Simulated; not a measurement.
# C4Ir8Hg4, r2SCAN: a self-consistent calculation at fixed positions

Program: an electronic-structure code (development build), plane waves with its own PAW datasets. The cell is disordered. It was generated, and needn't be a real material.

## Input

Lengths are in Å, energies in eV and positions fractional. Keys for the starting density, mixing and convergence are left out.

```yaml
crystal:
  lattice:
    - [7.260253, -0.747679, -2.197322]
    - [0.682755, 7.044713, -0.048996]
    - [0.0037, -0.973072, 6.385582]
  atoms:
    - { symbol: C, position: [0.017651, 0.712946, 0.514596] }
    - { symbol: C, position: [0.052572, 0.938671, 0.778527] }
    - { symbol: C, position: [0.103298, 0.992066, 0.48701] }
    - { symbol: C, position: [0.823062, 0.210655, 0.88243] }
    - { symbol: Ir, position: [0.403565, 0.582454, 0.30215] }
    - { symbol: Ir, position: [0.412658, 0.163434, 0.538391] }
    - { symbol: Ir, position: [0.069034, 0.770524, 0.103423] }
    - { symbol: Ir, position: [0.772753, 0.02262, 0.498592] }
    - { symbol: Ir, position: [0.143655, 0.184054, 0.123988] }
    - { symbol: Ir, position: [0.416441, 0.566283, 0.760262] }
    - { symbol: Ir, position: [0.069926, 0.363392, 0.731383] }
    - { symbol: Ir, position: [0.841195, 0.338513, 0.279437] }
    - { symbol: Hg, position: [0.75483, 0.596764, 0.631027] }
    - { symbol: Hg, position: [0.473056, 0.255109, 0.009129] }
    - { symbol: Hg, position: [0.710541, 0.693259, 0.155222] }
    - { symbol: Hg, position: [0.618709, 0.925765, 0.832544] }
kpoints:
  mp_grid: { grid: [3, 3, 3], shift: [0.0, 0.0, 0.5] }
magnetization:
  spin_polarized: false
scf:
  occupations: { method: fermi_dirac }
  lower_state_search: "off"
hamiltonian:
  pseudopotentials: { kind: paw }
  xc: r2scan
basis:
  ecutwfc: 500
```

## Result

- Free energy: -151870.7061 eV per cell, -9491.9191 eV per atom (its zero depends on the PAW datasets)
- Energy extrapolated to zero smearing: -151870.3540 eV per cell
- Valence electrons: 232
- k-points at the start of the run: 14
- Spin: not polarised

Electrons near each atom are the smooth valence density's integral over a sphere (radii in Å: C 1.06, Ir 1.40, Hg 1.40). The spheres may overlap, only waves up to 11 Å⁻¹ are summed, and the values aren't ionic charges.

| Atom | Electrons |
|---|---|
| C 1 | 3.07 |
| C 2 | 3.13 |
| C 3 | 3.10 |
| C 4 | 3.13 |
| Ir 5 | 15.45 |
| Ir 6 | 15.45 |
| Ir 7 | 15.40 |
| Ir 8 | 15.51 |
| Ir 9 | 15.48 |
| Ir 10 | 15.53 |
| Ir 11 | 15.42 |
| Ir 12 | 15.54 |
| Hg 13 | 18.57 |
| Hg 14 | 18.58 |
| Hg 15 | 18.61 |
| Hg 16 | 18.63 |

Long-wave Fourier components of the smooth valence density, as its integral over the cell times exp(-iG·r), in electrons:

| h k l | d, Å | Re | Im |
|---|---|---|---|
| 1 0 0 | 7.331 | -15.1 | 23.3 |
| 0 1 0 | 6.982 | -12.9 | -5.95 |
| 0 0 1 | 6.136 | 5.42 | 3.32 |
| 1 0 -1 | 5.505 | -1.09 | 0.86 |
| 1 -1 0 | 5.183 | 30.6 | 6.05 |
| 0 1 -1 | 5.036 | 0.60 | -3.36 |
| 1 1 0 | 4.938 | -19.8 | 2.76 |
| 1 1 -1 | 4.576 | 6.47 | 28.7 |
| 0 1 1 | 4.275 | 2.69 | 4.94 |
| 1 0 1 | 4.176 | -5.67 | -25.9 |
| 1 -1 -1 | 4.108 | 25.4 | -0.75 |
| 1 -1 1 | 3.826 | -9.39 | -12.2 |
| 2 0 0 | 3.666 | 2.97 | -1.94 |
| 2 0 -1 | 3.612 | 11.5 | -48.3 |

This state isn't known to be the ground state.
